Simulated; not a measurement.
# Ba2Co2S4, r2SCAN: a self-consistent calculation at fixed positions

Program: an electronic-structure code (development build), plane waves with its own PAW datasets. The cell is strained, with displaced atoms. It was generated, and needn't be a real material.

## Input

Lengths are in Å, energies in eV and positions fractional. Keys for the starting density, mixing and convergence are left out.

```yaml
crystal:
  lattice:
    - [3.290986, 3.502378, -0.009878]
    - [3.137393, -3.349999, 0.073034]
    - [-0.087661, 0.114173, -8.691629]
  atoms:
    - { symbol: Ba, position: [0.250548, 0.757139, 0.824789] }
    - { symbol: Ba, position: [0.766778, 0.233674, 0.195669] }
    - { symbol: Co, position: [0.227603, 0.729947, 0.432957] }
    - { symbol: Co, position: [0.783446, 0.245081, 0.592091] }
    - { symbol: S, position: [0.269262, 0.727028, 0.149923] }
    - { symbol: S, position: [0.749015, 0.243298, 0.879747] }
    - { symbol: S, position: [0.724051, 0.759023, 0.523596] }
    - { symbol: S, position: [0.250815, 0.278578, 0.492681] }
kpoints:
  mp_grid: { grid: [4, 4, 2], shift: [0.0, 0.5, 0.5] }
magnetization:
  spin_polarized: false
scf:
  occupations: { method: fermi_dirac }
  lower_state_search: "off"
hamiltonian:
  pseudopotentials: { kind: paw }
  xc: r2scan
basis:
  ecutwfc: 500
```

## Result

- Free energy: -25823.8600 eV per cell, -3227.9825 eV per atom (its zero depends on the PAW datasets)
- Energy extrapolated to zero smearing: -25823.7505 eV per cell
- Valence electrons: 78
- k-points at the start of the run: 16
- Spin: not polarised

Electrons near each atom are the smooth valence density's integral over a sphere (radii in Å: Ba 1.40, Co 1.39, S 1.32). The spheres may overlap, only waves up to 11 Å⁻¹ are summed, and the values aren't ionic charges.

| Atom | Electrons |
|---|---|
| Ba 1 | 7.34 |
| Ba 2 | 7.36 |
| Co 3 | 16.52 |
| Co 4 | 16.42 |
| S 5 | 5.33 |
| S 6 | 5.35 |
| S 7 | 5.34 |
| S 8 | 5.40 |

Long-wave Fourier components of the smooth valence density, as the integral over the cell of the density times exp(-iG·r), in electrons:

| h k l | d, Å | Re | Im |
|---|---|---|---|
| 0 0 1 | 8.688 | -25.3 | 1.67 |
| 1 0 0 | 4.796 | 4.53 | -0.22 |
| 0 1 0 | 4.579 | -1.49 | -0.08 |
| 0 0 2 | 4.344 | 14.7 | -2.10 |
| 1 0 1 | 4.204 | -14.2 | 1.80 |
| 1 0 -1 | 4.194 | 6.58 | 0.70 |
| 0 1 -1 | 4.105 | -7.22 | -2.27 |
| 0 1 1 | 3.998 | 10.9 | 0.38 |
| 1 -1 0 | 3.422 | -34.9 | 6.03 |
| 1 0 2 | 3.224 | 23.6 | -4.12 |
| 1 0 -2 | 3.216 | -20.3 | -2.28 |
| 1 -1 1 | 3.213 | 9.39 | -3.78 |
| 1 1 0 | 3.211 | 33.1 | 1.38 |
| 0 1 -2 | 3.203 | 18.4 | 4.14 |

This state isn't known to be the ground state. Spin polarisation was switched off, and a magnetic state may lie much lower.
